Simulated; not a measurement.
# Ge2Cu2Pr2, a composed functional: a self-consistent calculation at fixed positions

Program: an electronic-structure code (development build), plane waves with its own PAW datasets. The cell is a known structure type with other elements put in, then strained and with its atoms displaced. It was generated, and needn't be a real material.

## Input

Lengths are in Å, energies in eV and positions fractional. Keys for the starting density, mixing and convergence are left out.

```yaml
crystal:
  lattice:
    - [4.273828, -0.010749, -0.034143]
    - [-2.146223, 3.7185, 0.002156]
    - [-0.063951, -0.032259, 7.929288]
  atoms:
    - { symbol: Ge, position: [0.363874, 0.643018, 0.741741] }
    - { symbol: Ge, position: [0.660967, 0.406085, 0.267159] }
    - { symbol: Cu, position: [0.379726, 0.722861, 0.231624] }
    - { symbol: Cu, position: [0.634993, 0.319999, 0.748152] }
    - { symbol: Pr, position: [0.029928, 0.058689, 0.016532] }
    - { symbol: Pr, position: [0.976309, 0.995438, 0.498312] }
kpoints:
  mp_grid: { grid: [5, 5, 3], shift: [0.5, 0.5, 0.0] }
magnetization:
  spin_polarized: false
scf:
  occupations: { method: fermi_dirac }
  lower_state_search: standard
hamiltonian:
  pseudopotentials: { kind: paw }
  xc: { exchange: r2scan, correlation: pbesol }
basis:
  ecutwfc: 500
```

## Result

- Free energy: -35807.0342 eV per cell, -5967.8390 eV per atom (its zero depends on the PAW datasets)
- Energy extrapolated to zero smearing: -35806.7007 eV per cell
- Valence electrons: 92
- k-points at the start of the run: 38
- Spin: not polarised

Electrons near each atom are the smooth valence density's integral over a sphere (radii in Å: Ge 1.40, Cu 1.40, Pr 1.40). The spheres may overlap, only waves up to 11 Å⁻¹ are summed, and the values aren't ionic charges.

| Atom | Electrons |
|---|---|
| Ge 1 | 13.23 |
| Ge 2 | 13.30 |
| Cu 3 | 18.77 |
| Cu 4 | 18.72 |
| Pr 5 | 10.38 |
| Pr 6 | 10.41 |

Long-wave Fourier components of the smooth valence density, as its integral over the cell times exp(-iG·r), in electrons:

| h k l | d, Å | Re | Im |
|---|---|---|---|
| 0 0 1 | 7.928 | -0.28 | -1.10 |
| 0 0 2 | 3.964 | -38.8 | -4.30 |
| 0 1 0 | 3.713 | -11.4 | 1.38 |
| 1 -1 0 | 3.712 | -3.11 | 0.66 |
| 1 0 0 | 3.696 | -20.8 | 1.76 |
| 1 -1 -1 | 3.375 | -7.14 | 2.62 |
| 0 1 -1 | 3.373 | -14.2 | 2.11 |
| 1 0 -1 | 3.373 | 5.10 | -2.98 |
| 0 1 1 | 3.352 | 15.4 | -2.90 |
| 1 -1 1 | 3.349 | 5.41 | 2.65 |
| 1 0 1 | 3.327 | -5.71 | -5.15 |
| 1 0 -2 | 2.728 | 43.7 | -3.32 |
| 1 -1 -2 | 2.723 | 18.8 | 1.77 |
| 0 1 -2 | 2.721 | 26.1 | -3.20 |

This state isn't known to be the ground state.
